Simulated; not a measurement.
# ZnAs2Te6, r2SCAN: a self-consistent calculation at fixed positions

Program: an electronic-structure code (development build), plane waves with its own PAW datasets. The cell is a known structure type with other elements put in, at an estimated volume. It was generated, and needn't be a real material.

## Input

Lengths are in Å, energies in eV and positions fractional. Keys for the starting density, mixing and convergence are left out.

```yaml
crystal:
  lattice:
    - [6.402858, 0.0, 0.0]
    - [-3.201429, 5.545041, 0.0]
    - [0.0, 0.0, 6.454724]
  atoms:
    - { symbol: Zn, position: [0.0, 0.0, 0.0] }
    - { symbol: As, position: [0.33333, 0.66667, 0.5] }
    - { symbol: As, position: [0.66667, 0.33333, 0.5] }
    - { symbol: Te, position: [0.6243, 0.0, 0.2913] }
    - { symbol: Te, position: [0.0, 0.6243, 0.2913] }
    - { symbol: Te, position: [0.3757, 0.3757, 0.2913] }
    - { symbol: Te, position: [0.0, 0.3757, 0.7087] }
    - { symbol: Te, position: [0.3757, 0.0, 0.7087] }
    - { symbol: Te, position: [0.6243, 0.6243, 0.7087] }
kpoints:
  mp_grid: { grid: [3, 3, 3], shift: [0.0, 0.0, 0.5] }
magnetization:
  spin_polarized: false
scf:
  occupations: { method: fermi_dirac }
  lower_state_search: "off"
hamiltonian:
  pseudopotentials: { kind: paw }
  xc: r2scan
basis:
  ecutwfc: 500
```

## Result

- Free energy: -55013.2689 eV per cell, -6112.5854 eV per atom (its zero depends on the PAW datasets)
- Energy extrapolated to zero smearing: -55013.2122 eV per cell
- Valence electrons: 138
- k-points at the start of the run: 7
- Spin: not polarised

Electrons near each atom are the smooth valence density's integral over a sphere (radii in Å: Zn 1.40, As 1.40, Te 1.40). The spheres may overlap, only waves up to 11 Å⁻¹ are summed, and the values aren't ionic charges.

| Atom | Electrons |
|---|---|
| Zn 1 | 10.83 |
| As 2 | 15.11 |
| As 3 | 15.11 |
| Te 4 | 14.37 |
| Te 5 | 14.37 |
| Te 6 | 14.37 |
| Te 7 | 14.37 |
| Te 8 | 14.37 |
| Te 9 | 14.37 |

Long-wave Fourier components of the smooth valence density, as its integral over the cell times exp(-iG·r), in electrons:

| h k l | d, Å | Re | Im |
|---|---|---|---|
| 0 0 1 | 6.455 | -37.5 | 0.00 |
| 0 1 0 | 5.545 | -13.7 | 0.00 |
| 1 0 0 | 5.545 | -13.7 | 0.00 |
| 1 -1 0 | 5.545 | -13.7 | 0.00 |
| 0 1 1 | 4.206 | 24.1 | 0.00 |
| 0 1 -1 | 4.206 | 24.1 | 0.00 |
| 1 0 1 | 4.206 | 24.1 | 0.00 |
| 1 0 -1 | 4.206 | 24.1 | 0.00 |
| 1 -1 1 | 4.206 | 24.1 | 0.00 |
| 1 -1 -1 | 4.206 | 24.1 | 0.00 |
| 0 0 2 | 3.227 | -22.1 | 0.00 |
| 1 1 0 | 3.201 | 1.54 | 0.00 |
| 1 -2 0 | 3.201 | 1.54 | 0.00 |
| 2 -1 0 | 3.201 | 1.54 | 0.00 |

This state isn't known to be the ground state.
